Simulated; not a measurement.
# Li2AgPb, r2SCAN: a self-consistent calculation at fixed positions

Program: an electronic-structure code (development build), plane waves with its own PAW datasets. The cell is a known structure type with other elements put in, then strained and with its atoms displaced. It was generated, and needn't be a real material.

## Input

Lengths are in Å, energies in eV and positions fractional. Keys for the starting density, mixing and convergence are left out.

```yaml
crystal:
  lattice:
    - [0.017653, 3.419762, 3.45296]
    - [3.469126, 0.01011, 3.460504]
    - [3.518126, 3.476306, -0.038891]
  atoms:
    - { symbol: Li, position: [0.546701, 0.458101, 0.482032] }
    - { symbol: Ag, position: [0.771968, 0.759757, 0.738554] }
    - { symbol: Pb, position: [0.004235, 0.016921, 0.97145] }
    - { symbol: Li, position: [0.262777, 0.229102, 0.2599] }
kpoints:
  mp_grid: { grid: [5, 5, 5], shift: [0.5, 0.0, 0.0] }
magnetization:
  spin_polarized: false
scf:
  occupations: { method: fermi_dirac }
  lower_state_search: "off"
hamiltonian:
  pseudopotentials: { kind: paw }
  xc: r2scan
basis:
  ecutwfc: 500
```

## Result

- Free energy: -19936.0981 eV per cell, -4984.0245 eV per atom (its zero depends on the PAW datasets)
- Energy extrapolated to zero smearing: -19936.0794 eV per cell
- Valence electrons: 39
- k-points at the start of the run: 63
- Spin: not polarised

Electrons near each atom are the smooth valence density's integral over a sphere (radii in Å: Li 1.40, Ag 1.40, Pb 1.40). The spheres may overlap, only waves up to 11 Å⁻¹ are summed, and the values aren't ionic charges.

| Atom | Electrons |
|---|---|
| Li 1 | 2.48 |
| Ag 2 | 18.02 |
| Pb 3 | 12.07 |
| Li 4 | 2.53 |

Long-wave Fourier components of the smooth valence density, as the integral over the cell of the density times exp(-iG·r), in electrons:

| h k l | d, Å | Re | Im |
|---|---|---|---|
| 0 0 1 | 4.060 | 6.23 | 14.4 |
| 1 1 1 | 4.000 | 5.63 | -12.5 |
| 0 1 0 | 3.984 | 8.72 | 11.2 |
| 1 0 0 | 3.972 | 9.44 | 13.0 |
| 0 1 1 | 3.484 | -5.45 | 1.08 |
| 1 1 0 | 3.476 | -5.09 | 1.47 |
| 1 0 1 | 3.442 | -5.37 | 2.14 |
| 1 1 2 | 2.473 | 19.6 | 0.91 |
| 1 0 -1 | 2.472 | 19.3 | -4.10 |
| 0 1 -1 | 2.462 | 19.4 | -2.49 |
| 1 2 1 | 2.450 | 19.4 | -1.59 |
| 2 1 1 | 2.430 | 19.1 | -3.14 |
| 1 -1 0 | 2.426 | 19.1 | -1.55 |
| 0 1 2 | 2.117 | 3.88 | -6.99 |

This state isn't known to be the ground state.
